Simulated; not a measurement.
# Mo2Rh6, r2SCAN: a self-consistent calculation at fixed positions

Program: an electronic-structure code (development build), plane waves with its own PAW datasets. The cell matches entry 1523677 of the Crystallography Open Database, at 1.048 times its volume per atom.

## Input

Lengths are in Å, energies in eV and positions fractional. Keys for the starting density, mixing and convergence are left out.

```yaml
crystal:
  lattice:
    - [2.771308, 4.800042, 0.0]
    - [-2.771308, 4.800042, 0.0]
    - [0.0, 0.0, 4.419059]
  atoms:
    - { symbol: Mo, position: [0.3333, 0.3334, 0.25] }
    - { symbol: Mo, position: [0.6666, 0.6667, 0.75] }
    - { symbol: Rh, position: [0.833, 0.833, 0.25] }
    - { symbol: Rh, position: [0.167, 0.666, 0.75] }
    - { symbol: Rh, position: [0.334, 0.833, 0.25] }
    - { symbol: Rh, position: [0.167, 0.167, 0.75] }
    - { symbol: Rh, position: [0.833, 0.334, 0.25] }
    - { symbol: Rh, position: [0.666, 0.167, 0.75] }
kpoints:
  mp_grid: { grid: [4, 4, 4], shift: [0.0, 0.0, 0.5] }
magnetization:
  spin_polarized: false
scf:
  occupations: { method: gaussian, width: 0.1516 }
  lower_state_search: "off"
hamiltonian:
  pseudopotentials: { kind: paw }
  xc: r2scan
basis:
  ecutwfc: 500
```

## Result

- Free energy: -48428.7653 eV per cell, -6053.5957 eV per atom (its zero depends on the PAW datasets)
- Energy extrapolated to zero smearing: -48428.7338 eV per cell
- Valence electrons: 130
- k-points at the start of the run: 14
- Spin: not polarised

Electrons near each atom are the smooth valence density's integral over a sphere (radii in Å: Mo 1.40, Rh 1.40). The spheres may overlap, only waves up to 11 Å⁻¹ are summed, and the values aren't ionic charges.

| Atom | Electrons |
|---|---|
| Mo 1 | 12.59 |
| Mo 2 | 12.59 |
| Rh 3 | 16.41 |
| Rh 4 | 16.41 |
| Rh 5 | 16.41 |
| Rh 6 | 16.41 |
| Rh 7 | 16.41 |
| Rh 8 | 16.41 |

Long-wave Fourier components of the smooth valence density, as the integral over the cell of the density times exp(-iG·r), in electrons:

| h k l | d, Å | Re | Im |
|---|---|---|---|
| 0 1 0 | 4.800 | 2.98 | 0.00 |
| 1 0 0 | 4.800 | 2.98 | 0.00 |
| 1 1 0 | 4.800 | 2.99 | 0.00 |
| 0 1 1 | 3.251 | 5.54 | 0.00 |
| 0 1 -1 | 3.251 | -5.54 | 0.00 |
| 1 0 1 | 3.251 | 5.54 | 0.00 |
| 1 0 -1 | 3.251 | -5.54 | 0.00 |
| 1 1 1 | 3.251 | -5.53 | 0.00 |
| 1 1 -1 | 3.251 | 5.53 | 0.00 |
| 1 -1 0 | 2.771 | -5.92 | 0.01 |
| 1 2 0 | 2.771 | -5.92 | 0.00 |
| 2 1 0 | 2.771 | -5.92 | 0.00 |
| 0 2 0 | 2.400 | -31.3 | 0.00 |
| 2 0 0 | 2.400 | -31.3 | 0.00 |

This state isn't known to be the ground state.
